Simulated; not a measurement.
# EuO6ReBa2, PBE +U: a self-consistent calculation at fixed positions

Program: an electronic-structure code (development build), plane waves with its own PAW datasets. The cell is a known structure type with other elements put in, at an estimated volume. It was generated, and needn't be a real material.

## Input

Lengths are in Å, energies in eV and positions fractional. Keys for the starting density, mixing and convergence are left out.

```yaml
crystal:
  lattice:
    - [0.0, 4.258731, 4.258731]
    - [4.258731, 0.0, 4.258731]
    - [4.258731, 4.258731, 0.0]
  atoms:
    - { symbol: Eu, position: [0.5, 0.5, 0.5], spin: 7.0 }
    - { symbol: O, position: [0.75, 0.25, 0.25], spin: 0.0 }
    - { symbol: O, position: [0.25, 0.75, 0.25], spin: 0.0 }
    - { symbol: O, position: [0.25, 0.75, 0.75], spin: 0.0 }
    - { symbol: O, position: [0.75, 0.25, 0.75], spin: 0.0 }
    - { symbol: O, position: [0.25, 0.25, 0.75], spin: 0.0 }
    - { symbol: O, position: [0.75, 0.75, 0.25], spin: 0.0 }
    - { symbol: Re, position: [0.0, 0.0, 0.0], spin: -2.0 }
    - { symbol: Ba, position: [0.25, 0.25, 0.25], spin: 0.0 }
    - { symbol: Ba, position: [0.75, 0.75, 0.75], spin: 0.0 }
kpoints:
  mp_grid: { grid: [4, 4, 4], shift: [0.0, 0.0, 0.0] }
magnetization:
  spin_polarized: true
scf:
  occupations: { method: gaussian, width: 0.0954 }
hamiltonian:
  pseudopotentials: { kind: paw }
  xc: pbe
  hubbard:
    projectors: all-electron-ortho-atomic
    sites:
      - { species: Eu, l: f, u_eff: 6.44 }
      - { species: Re, l: d, u_eff: 2.13 }
    double_counting: amf
basis:
  ecutwfc: 420
```

## Result

- Free energy: -34952.6007 eV per cell, -3495.2601 eV per atom (its zero depends on the PAW datasets)
- Energy extrapolated to zero smearing: -34952.5991 eV per cell
- Valence electrons: 88
- k-points at the start of the run: 36 (the crystal's symmetry wasn't imposed)
- Spin: collinear
- Total spin moment of the cell: about -2.0 μB

Electrons near each atom are the smooth valence density's integral over a sphere (radii in Å: Eu 1.40, O 0.95, Re 1.40, Ba 1.40). The spheres may overlap, only waves up to 11 Å⁻¹ are summed, and the values aren't ionic charges. The spin moments are the program's own, from other spheres that don't overlap.

| Atom | Electrons | Spin moment, μB |
|---|---|---|
| Eu 1 | 15.36 | 0.00 |
| O 2 | 5.66 | -0.06 |
| O 3 | 5.66 | -0.06 |
| O 4 | 5.66 | -0.06 |
| O 5 | 5.66 | -0.06 |
| O 6 | 5.66 | -0.06 |
| O 7 | 5.66 | -0.06 |
| Re 8 | 13.39 | -0.98 |
| Ba 9 | 7.34 | 0.00 |
| Ba 10 | 7.34 | 0.00 |

Long-wave Fourier components of the smooth valence density, as its integral over the cell times exp(-iG·r), in electrons:

| h k l | d, Å | Re | Im |
|---|---|---|---|
| 0 0 1 | 4.918 | -1.78 | 0.00 |
| 0 1 0 | 4.918 | -1.78 | 0.00 |
| 1 0 0 | 4.918 | -1.78 | 0.00 |
| 1 1 1 | 4.918 | -1.76 | 0.00 |
| 0 1 1 | 4.259 | 22.4 | 0.00 |
| 1 0 1 | 4.259 | 22.4 | 0.00 |
| 1 1 0 | 4.259 | 22.4 | 0.00 |
| 0 1 -1 | 3.011 | 15.4 | 0.00 |
| 1 0 -1 | 3.011 | 15.4 | 0.00 |
| 1 1 2 | 3.011 | 15.5 | 0.00 |
| 1 -1 0 | 3.011 | 15.4 | 0.00 |
| 1 2 1 | 3.011 | 15.5 | 0.00 |
| 2 1 1 | 3.011 | 15.5 | 0.00 |
| 0 1 2 | 2.568 | -1.51 | 0.00 |

This state isn't known to be the ground state.
